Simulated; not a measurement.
# EuSi2Ir2, PBE +U with spin-orbit coupling: a self-consistent calculation at fixed positions

Program: an electronic-structure code (development build), plane waves with its own PAW datasets. The cell is a known structure type with other elements put in, then strained and with its atoms displaced. It was generated, and needn't be a real material.

## Input

Lengths are in Å, energies in eV and positions fractional. Keys for the starting density, mixing and convergence are left out.

```yaml
crystal:
  lattice:
    - [2.079686, 3.621557, -0.025611]
    - [-2.09868, 3.632523, 0.006307]
    - [-0.055416, -0.019351, 7.307807]
  atoms:
    - { symbol: Eu, position: [0.060432, 0.997648, 0.0003], spin: 7, spin_axis: [-0.00758, -0.00265, 0.99997] }
    - { symbol: Si, position: [0.369288, 0.27314, 0.268088] }
    - { symbol: Si, position: [0.679091, 0.672143, 0.729122] }
    - { symbol: Ir, position: [0.425312, 0.28905, 0.641773], spin: 1, spin_axis: [-0.00758, -0.00265, 0.99997] }
    - { symbol: Ir, position: [0.59274, 0.773396, 0.379225], spin: 1, spin_axis: [-0.00758, -0.00265, 0.99997] }
kpoints:
  mp_grid: { grid: [5, 5, 3], shift: [0.5, 0.5, 0.5] }
magnetization:
  noncollinear: true
  spin_orbit: true
scf:
  occupations: { method: gaussian, width: 0.0117 }
hamiltonian:
  pseudopotentials: { kind: paw_fr }
  xc: pbe
  hubbard:
    projectors: all-electron-ortho-atomic
    sites: [{ species: Eu, l: f, u_eff: 3.13 }]
basis:
  ecutwfc: 420
```

## Result

- Free energy: -33981.5422 eV per cell, -6796.3084 eV per atom (its zero depends on the PAW datasets)
- Energy extrapolated to zero smearing: -33981.5421 eV per cell
- Valence electrons: 59
- k-points at the start of the run: 75
- Spin: spinor wavefunctions
- Total spin moment of the cell: about (-0.9, -1.3, 6.9) μB

Electrons near each atom are the smooth valence density's integral over a sphere (radii in Å: Eu 1.40, Si 1.40, Ir 1.40). The spheres may overlap, only waves up to 11 Å⁻¹ are summed, and the values aren't ionic charges. The spin moments are the program's own, under a smooth weight round each atom that overlaps its neighbours', so an atom can show some of a neighbour's spin and they needn't add up to the total.

| Atom | Electrons | Spin moment (x, y, z), μB |
|---|---|---|
| Eu 1 | 14.82 | -0.80, -1.15, 6.25 |
| Si 2 | 4.13 | 0.00, 0.00, 0.01 |
| Si 3 | 3.59 | 0.00, 0.00, 0.01 |
| Ir 4 | 15.90 | -0.01, 0.00, 0.00 |
| Ir 5 | 16.11 | -0.01, 0.00, 0.00 |

Eigenvalues of the Hubbard occupation matrices (spin and orbital together):

- Eu 1 4f: 0.00 0.00 0.00 0.00 0.00 0.00 0.00 0.95 0.96 0.97 0.98 0.99 0.99 0.99

Long-wave Fourier components of the smooth valence density, as its integral over the cell times exp(-iG·r), in electrons:

| h k l | d, Å | Re | Im |
|---|---|---|---|
| 0 0 1 | 7.307 | -6.61 | 1.34 |
| 0 0 2 | 3.654 | 6.08 | 0.20 |
| 0 1 0 | 3.629 | 9.36 | 0.23 |
| 1 1 0 | 3.627 | -1.85 | -1.37 |
| 1 0 0 | 3.612 | -11.5 | -2.79 |
| 0 1 1 | 3.264 | 23.9 | -4.69 |
| 1 0 -1 | 3.259 | 16.6 | -4.18 |
| 1 1 -1 | 3.256 | 28.2 | -7.64 |
| 1 1 1 | 3.242 | 4.93 | -1.31 |
| 0 1 -1 | 3.236 | -2.17 | 2.61 |
| 1 0 1 | 3.218 | 27.7 | -6.03 |
| 1 0 -2 | 2.589 | 17.9 | -2.42 |
| 0 1 2 | 2.588 | -6.73 | 5.69 |
| 1 1 -2 | 2.581 | -5.11 | -1.22 |

This state isn't known to be the ground state.
